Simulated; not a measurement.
# YHg2, r2SCAN: a self-consistent calculation at fixed positions

Program: an electronic-structure code (development build), plane waves with its own PAW datasets. The cell is a known structure type with other elements put in, then strained and with its atoms displaced. It was generated, and needn't be a real material.

## Input

Lengths are in Å, energies in eV and positions fractional. Keys for the starting density, mixing and convergence are left out.

```yaml
crystal:
  lattice:
    - [2.466682, 4.245123, 0.005765]
    - [-2.439473, 4.229414, 0.020265]
    - [-0.010457, 0.010838, 3.552115]
  atoms:
    - { symbol: "Y", position: [0.00895, 0.009334, 0.986449] }
    - { symbol: Hg, position: [0.306388, 0.351855, 0.516199] }
    - { symbol: Hg, position: [0.68374, 0.66208, 0.499408] }
kpoints:
  mp_grid: { grid: [4, 4, 5], shift: [0.0, 0.0, 0.0] }
magnetization:
  spin_polarized: false
scf:
  occupations: { method: fermi_dirac }
  lower_state_search: "off"
hamiltonian:
  pseudopotentials: { kind: paw }
  xc: r2scan
basis:
  ecutwfc: 500
```

## Result

- Free energy: -31516.7252 eV per cell, -10505.5751 eV per atom (its zero depends on the PAW datasets)
- Energy extrapolated to zero smearing: -31516.6956 eV per cell
- Valence electrons: 51
- k-points at the start of the run: 42
- Spin: not polarised

Electrons near each atom are the smooth valence density's integral over a sphere (radii in Å: Y 1.40, Hg 1.40). The spheres may overlap, only waves up to 11 Å⁻¹ are summed, and the values aren't ionic charges.

| Atom | Electrons |
|---|---|
| Y 1 | 8.72 |
| Hg 2 | 18.72 |
| Hg 3 | 18.72 |

Long-wave Fourier components of the smooth valence density, as its integral over the cell times exp(-iG·r), in electrons:

| h k l | d, Å | Re | Im |
|---|---|---|---|
| 1 0 0 | 4.258 | -4.62 | -0.78 |
| 1 1 0 | 4.237 | -10.3 | -0.61 |
| 0 1 0 | 4.234 | -10.4 | 0.35 |
| 0 0 1 | 3.552 | -22.2 | 1.92 |
| 0 1 1 | 2.732 | 18.4 | -1.16 |
| 1 1 1 | 2.730 | 16.3 | -0.85 |
| 1 0 -1 | 2.730 | 12.0 | -0.05 |
| 1 0 1 | 2.725 | 14.3 | -0.04 |
| 1 1 -1 | 2.714 | 18.1 | -0.41 |
| 0 1 -1 | 2.710 | 16.3 | -0.59 |
| 2 1 0 | 2.455 | 23.9 | -0.32 |
| 1 -1 0 | 2.453 | 23.9 | 1.50 |
| 1 2 0 | 2.441 | 24.1 | -1.83 |
| 2 0 0 | 2.129 | -8.94 | -1.13 |

This state isn't known to be the ground state.
